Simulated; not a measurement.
# Re2B6V2, r2SCAN: a self-consistent calculation at fixed positions

Program: an electronic-structure code (development build), plane waves with its own PAW datasets. The cell is a known structure type with other elements put in, at an estimated volume. It was generated, and needn't be a real material.

## Input

Lengths are in Å, energies in eV and positions fractional. Keys for the starting density, mixing and convergence are left out.

```yaml
crystal:
  lattice:
    - [3.084997, 0.0, 0.0]
    - [1.542498, -8.904883, 0.0]
    - [0.0, 0.0, -3.024108]
  atoms:
    - { symbol: Re, position: [0.205, 0.59, 0.75] }
    - { symbol: Re, position: [0.795, 0.41, 0.25] }
    - { symbol: B, position: [0.653, 0.694, 0.75] }
    - { symbol: B, position: [0.347, 0.306, 0.25] }
    - { symbol: V, position: [0.928, 0.144, 0.75] }
    - { symbol: V, position: [0.072, 0.856, 0.25] }
    - { symbol: B, position: [0.326, 0.348, 0.75] }
    - { symbol: B, position: [0.674, 0.652, 0.25] }
    - { symbol: B, position: [0.525, 0.95, 0.75] }
    - { symbol: B, position: [0.475, 0.05, 0.25] }
kpoints:
  mp_grid: { grid: [6, 2, 6], shift: [0.5, 0.5, 0.5] }
magnetization:
  spin_polarized: false
scf:
  occupations: { method: fermi_dirac, width: 0.0155 }
  lower_state_search: "off"
hamiltonian:
  pseudopotentials: { kind: paw }
  xc: r2scan
basis:
  ecutwfc: 500
```

## Result

- Free energy: -28531.1471 eV per cell, -2853.1147 eV per atom (its zero depends on the PAW datasets)
- Energy extrapolated to zero smearing: -28531.1452 eV per cell
- Valence electrons: 74
- k-points at the start of the run: 18
- Spin: not polarised

Electrons near each atom are the smooth valence density's integral over a sphere (radii in Å: Re 1.40, B 1.15, V 1.40). The spheres may overlap, only waves up to 11 Å⁻¹ are summed, and the values aren't ionic charges.

| Atom | Electrons |
|---|---|
| Re 1 | 15.26 |
| Re 2 | 15.26 |
| B 3 | 4.78 |
| B 4 | 4.78 |
| V 5 | 12.59 |
| V 6 | 12.59 |
| B 7 | 4.11 |
| B 8 | 4.11 |
| B 9 | 3.26 |
| B 10 | 3.26 |

Long-wave Fourier components of the smooth valence density, as its integral over the cell times exp(-iG·r), in electrons:

| h k l | d, Å | Re | Im |
|---|---|---|---|
| 0 1 0 | 8.905 | -8.22 | 0.00 |
| 0 2 0 | 4.452 | 3.45 | 0.00 |
| 1 0 0 | 3.040 | 14.0 | 0.00 |
| 1 1 0 | 3.040 | 14.0 | 0.00 |
| 0 3 0 | 2.968 | -5.88 | 0.00 |
| 0 1 1 | 2.864 | 2.87 | 0.00 |
| 0 1 -1 | 2.864 | -2.87 | 0.00 |
| 1 -1 0 | 2.737 | -5.11 | 0.00 |
| 1 2 0 | 2.737 | -5.11 | 0.00 |
| 0 2 1 | 2.502 | 24.4 | 0.00 |
| 0 2 -1 | 2.502 | -24.4 | 0.00 |
| 1 3 0 | 2.332 | 0.53 | 0.00 |
| 1 -2 0 | 2.332 | 0.51 | 0.00 |
| 0 4 0 | 2.226 | -19.3 | 0.00 |

This state isn't known to be the ground state.
